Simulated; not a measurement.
# Cd4Pd4, PBE: a self-consistent calculation at fixed positions

Program: an electronic-structure code (development build), plane waves with its own PAW datasets. The cell is strained, with displaced atoms. It was generated, and needn't be a real material.

## Input

Lengths are in Å, energies in eV and positions fractional. Keys for the starting density, mixing and convergence are left out.

```yaml
crystal:
  lattice:
    - [6.063782, 3.026795, -0.013506]
    - [0.013759, 6.026072, 0.002488]
    - [-0.008845, 0.001492, 3.612918]
  atoms:
    - { symbol: Cd, position: [0.01299, 0.992651, 0.005244] }
    - { symbol: Cd, position: [0.996049, 0.507176, 0.984869] }
    - { symbol: Cd, position: [0.512989, 0.227313, 0.999368] }
    - { symbol: Cd, position: [0.527815, 0.727676, 0.007128] }
    - { symbol: Pd, position: [0.254663, 0.135318, 0.502055] }
    - { symbol: Pd, position: [0.278799, 0.625651, 0.537308] }
    - { symbol: Pd, position: [0.737071, 0.415337, 0.564974] }
    - { symbol: Pd, position: [0.747388, 0.895704, 0.475164] }
kpoints:
  mp_grid: { grid: [3, 4, 5], shift: [0.0, 0.0, 0.0] }
magnetization:
  spin_polarized: false
scf:
  occupations: { method: fermi_dirac }
  lower_state_search: "off"
hamiltonian:
  pseudopotentials: { kind: paw }
  xc: pbe
basis:
  ecutwfc: 420
```

## Result

- Free energy: -60911.3282 eV per cell, -7613.9160 eV per atom (its zero depends on the PAW datasets)
- Energy extrapolated to zero smearing: -60911.2867 eV per cell
- Valence electrons: 152
- k-points at the start of the run: 31
- Spin: not polarised

Electrons near each atom are the smooth valence density's integral over a sphere (radii in Å: Cd 1.40, Pd 1.40). The spheres may overlap, only waves up to 11 Å⁻¹ are summed, and the values aren't ionic charges.

| Atom | Electrons |
|---|---|
| Cd 1 | 18.88 |
| Cd 2 | 18.94 |
| Cd 3 | 18.99 |
| Cd 4 | 19.11 |
| Pd 5 | 17.29 |
| Pd 6 | 17.32 |
| Pd 7 | 17.48 |
| Pd 8 | 17.38 |

Long-wave Fourier components of the smooth valence density, as its integral over the cell times exp(-iG·r), in electrons:

| h k l | d, Å | Re | Im |
|---|---|---|---|
| 1 0 0 | 6.057 | -4.67 | 3.77 |
| 1 1 0 | 5.405 | -1.55 | -1.97 |
| 0 1 0 | 5.386 | -1.73 | 2.54 |
| 0 0 1 | 3.613 | 8.51 | 6.80 |
| 2 1 0 | 3.361 | -0.08 | -3.59 |
| 1 -1 0 | 3.347 | 5.25 | -2.67 |
| 1 0 -1 | 3.110 | 3.64 | 2.85 |
| 1 0 1 | 3.096 | 3.73 | 3.92 |
| 2 0 0 | 3.028 | 6.89 | -5.82 |
| 1 2 0 | 3.013 | 8.54 | 15.2 |
| 1 1 -1 | 3.006 | -3.70 | -3.69 |
| 0 1 1 | 3.004 | 2.73 | -8.59 |
| 1 1 1 | 3.002 | 2.51 | 4.80 |
| 0 1 -1 | 2.996 | -1.79 | 9.23 |

This state isn't known to be the ground state.
